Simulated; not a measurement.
# Br4Zn8N4Ru, a composed functional: a self-consistent calculation at fixed positions

Program: an electronic-structure code (development build), plane waves with its own PAW datasets. The cell is a crystal's, with a point defect. It was generated, and needn't be a real material.

## Input

Lengths are in Å, energies in eV and positions fractional. Keys for the starting density, mixing and convergence are left out.

```yaml
crystal:
  lattice:
    - [6.469959, 0.099831, 0.052507]
    - [0.122743, 7.714077, -0.064434]
    - [0.051427, -0.051328, 6.131527]
  atoms:
    - { symbol: Br, position: [0.389635, 0.385106, 0.358784] }
    - { symbol: Br, position: [0.576008, 0.648778, 0.875472] }
    - { symbol: Br, position: [0.078679, 0.887457, 0.875241] }
    - { symbol: Br, position: [0.914534, 0.111184, 0.369534] }
    - { symbol: Zn, position: [0.657011, 0.67707, 0.32971] }
    - { symbol: Zn, position: [0.389381, 0.335625, 0.850934] }
    - { symbol: Zn, position: [0.864577, 0.165412, 0.826716] }
    - { symbol: Zn, position: [0.106314, 0.827026, 0.344854] }
    - { symbol: Zn, position: [0.480507, 0.979088, 0.653768] }
    - { symbol: Zn, position: [0.522208, 0.022689, 0.148866] }
    - { symbol: Zn, position: [0.020236, 0.460742, 0.146899] }
    - { symbol: Zn, position: [0.995586, 0.521839, 0.617083] }
    - { symbol: "N", position: [0.422434, 0.870093, 0.388212] }
    - { symbol: "N", position: [0.591202, 0.107182, 0.878062] }
    - { symbol: "N", position: [0.079127, 0.383074, 0.880726] }
    - { symbol: "N", position: [0.922669, 0.621223, 0.377447] }
    - { symbol: Ru, position: [0.221088, 0.156973, 0.52628] }
kpoints:
  mp_grid: { grid: [3, 3, 3], shift: [0.0, 0.0, 0.5] }
magnetization:
  spin_polarized: false
scf:
  occupations: { method: fermi_dirac, width: 0.0898 }
  lower_state_search: "off"
hamiltonian:
  pseudopotentials: { kind: paw }
  xc:
    exchange: { pbe: { weight: 1.0, kappa: 0.626, mu: 0.2039 } }
    correlation: { pbe: { weight: 1.0, beta: 0.085 } }
basis:
  ecutwfc: 420
```

## Result

- Free energy: -44899.5199 eV per cell, -2641.1482 eV per atom (its zero depends on the PAW datasets)
- Energy extrapolated to zero smearing: -44899.4211 eV per cell
- Valence electrons: 160
- k-points at the start of the run: 14
- Spin: not polarised

Electrons near each atom are the smooth valence density's integral over a sphere (radii in Å: Br 1.40, Zn 1.40, N 1.02, Ru 1.40). The spheres may overlap, only waves up to 11 Å⁻¹ are summed, and the values aren't ionic charges.

| Atom | Electrons |
|---|---|
| Br 1 | 6.23 |
| Br 2 | 6.06 |
| Br 3 | 6.06 |
| Br 4 | 6.34 |
| Zn 5 | 11.59 |
| Zn 6 | 11.25 |
| Zn 7 | 11.50 |
| Zn 8 | 11.32 |
| Zn 9 | 12.11 |
| Zn 10 | 11.58 |
| Zn 11 | 11.86 |
| Zn 12 | 11.80 |
| N 13 | 4.78 |
| N 14 | 4.95 |
| N 15 | 4.85 |
| N 16 | 5.08 |
| Ru 17 | 15.45 |

Long-wave Fourier components of the smooth valence density, as its integral over the cell times exp(-iG·r), in electrons:

| h k l | d, Å | Re | Im |
|---|---|---|---|
| 0 1 0 | 7.710 | 9.69 | -11.4 |
| 1 0 0 | 6.467 | 4.63 | -11.9 |
| 0 0 1 | 6.130 | -14.4 | 0.77 |
| 1 1 0 | 5.034 | -36.7 | -5.19 |
| 1 -1 0 | 4.880 | -11.7 | -2.42 |
| 0 1 -1 | 4.839 | -31.1 | -15.5 |
| 0 1 1 | 4.759 | 18.8 | -7.48 |
| 1 0 1 | 4.487 | -4.25 | 9.17 |
| 1 0 -1 | 4.412 | -10.2 | 15.7 |
| 1 1 1 | 3.894 | 5.38 | 19.1 |
| 1 1 -1 | 3.886 | 15.3 | 12.6 |
| 1 -1 1 | 3.862 | -16.3 | 14.2 |
| 0 2 0 | 3.855 | 12.6 | -8.61 |
| 1 -1 -1 | 3.775 | -0.99 | 15.5 |

This state isn't known to be the ground state.
